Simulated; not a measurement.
# Br2O14, a composed functional: a self-consistent calculation at fixed positions

Program: an electronic-structure code (development build), plane waves with its own PAW datasets. The cell is disordered. It was generated, and needn't be a real material.

## Input

Lengths are in Å, energies in eV and positions fractional. Keys for the starting density, mixing and convergence are left out.

```yaml
crystal:
  lattice:
    - [5.372117, -0.063939, 0.122943]
    - [-0.568433, 6.932762, -0.518808]
    - [1.288749, -1.061363, 6.673146]
  atoms:
    - { symbol: Br, position: [0.639724, 0.589703, 0.797755] }
    - { symbol: Br, position: [0.864271, 0.905315, 0.158693] }
    - { symbol: O, position: [0.558373, 0.246983, 0.107431] }
    - { symbol: O, position: [0.089973, 0.360288, 0.761798] }
    - { symbol: O, position: [0.235523, 0.315295, 0.407572] }
    - { symbol: O, position: [0.355492, 0.928482, 0.903729] }
    - { symbol: O, position: [0.87696, 0.497762, 0.092799] }
    - { symbol: O, position: [0.886706, 0.114612, 0.545488] }
    - { symbol: O, position: [0.531582, 0.618121, 0.398183] }
    - { symbol: O, position: [0.275256, 0.632831, 0.163298] }
    - { symbol: O, position: [0.667293, 0.315485, 0.42727] }
    - { symbol: O, position: [0.163314, 0.665848, 0.657852] }
    - { symbol: O, position: [0.349171, 0.987576, 0.256262] }
    - { symbol: O, position: [0.149861, 0.236833, 0.037694] }
    - { symbol: O, position: [0.007001, 0.985269, 0.778681] }
    - { symbol: O, position: [0.44177, 0.15859, 0.693105] }
kpoints:
  mp_grid: { grid: [4, 3, 3], shift: [0.0, 0.5, 0.0] }
magnetization:
  spin_polarized: false
scf:
  occupations: { method: fermi_dirac }
  lower_state_search: "off"
hamiltonian:
  pseudopotentials: { kind: paw }
  xc: { exchange: r2scan, correlation: pbe }
basis:
  ecutwfc: 500
```

## Result

- Free energy: -13458.5987 eV per cell, -841.1624 eV per atom (its zero depends on the PAW datasets)
- Energy extrapolated to zero smearing: -13458.1859 eV per cell
- Valence electrons: 98
- k-points at the start of the run: 19
- Spin: not polarised

Electrons near each atom are the smooth valence density's integral over a sphere (radii in Å: Br 1.40, O 0.95). The spheres may overlap, only waves up to 11 Å⁻¹ are summed, and the values aren't ionic charges.

| Atom | Electrons |
|---|---|
| Br 1 | 5.52 |
| Br 2 | 5.51 |
| O 3 | 5.04 |
| O 4 | 5.04 |
| O 5 | 5.02 |
| O 6 | 5.06 |
| O 7 | 5.06 |
| O 8 | 5.05 |
| O 9 | 5.04 |
| O 10 | 5.06 |
| O 11 | 5.05 |
| O 12 | 5.05 |
| O 13 | 5.05 |
| O 14 | 5.04 |
| O 15 | 5.06 |
| O 16 | 5.02 |

Long-wave Fourier components of the smooth valence density, as its integral over the cell times exp(-iG·r), in electrons:

| h k l | d, Å | Re | Im |
|---|---|---|---|
| 0 1 0 | 6.763 | -0.45 | -11.8 |
| 0 0 1 | 6.548 | 3.27 | -0.73 |
| 0 1 -1 | 5.350 | 3.17 | 1.02 |
| 1 0 0 | 5.247 | -0.95 | -10.6 |
| 1 0 1 | 4.551 | 6.38 | 5.48 |
| 0 1 1 | 4.247 | 2.70 | 8.22 |
| 1 -1 0 | 4.242 | 0.59 | -2.62 |
| 1 -1 1 | 4.178 | -4.42 | -4.98 |
| 1 1 0 | 4.055 | 2.70 | -4.32 |
| 1 0 -1 | 3.753 | 0.94 | -12.3 |
| 1 1 1 | 3.471 | -8.57 | -6.65 |
| 1 1 -1 | 3.425 | -10.4 | -4.24 |
| 0 2 0 | 3.381 | -0.59 | -6.12 |
| 0 2 -1 | 3.328 | 2.31 | 4.69 |

This state isn't known to be the ground state.
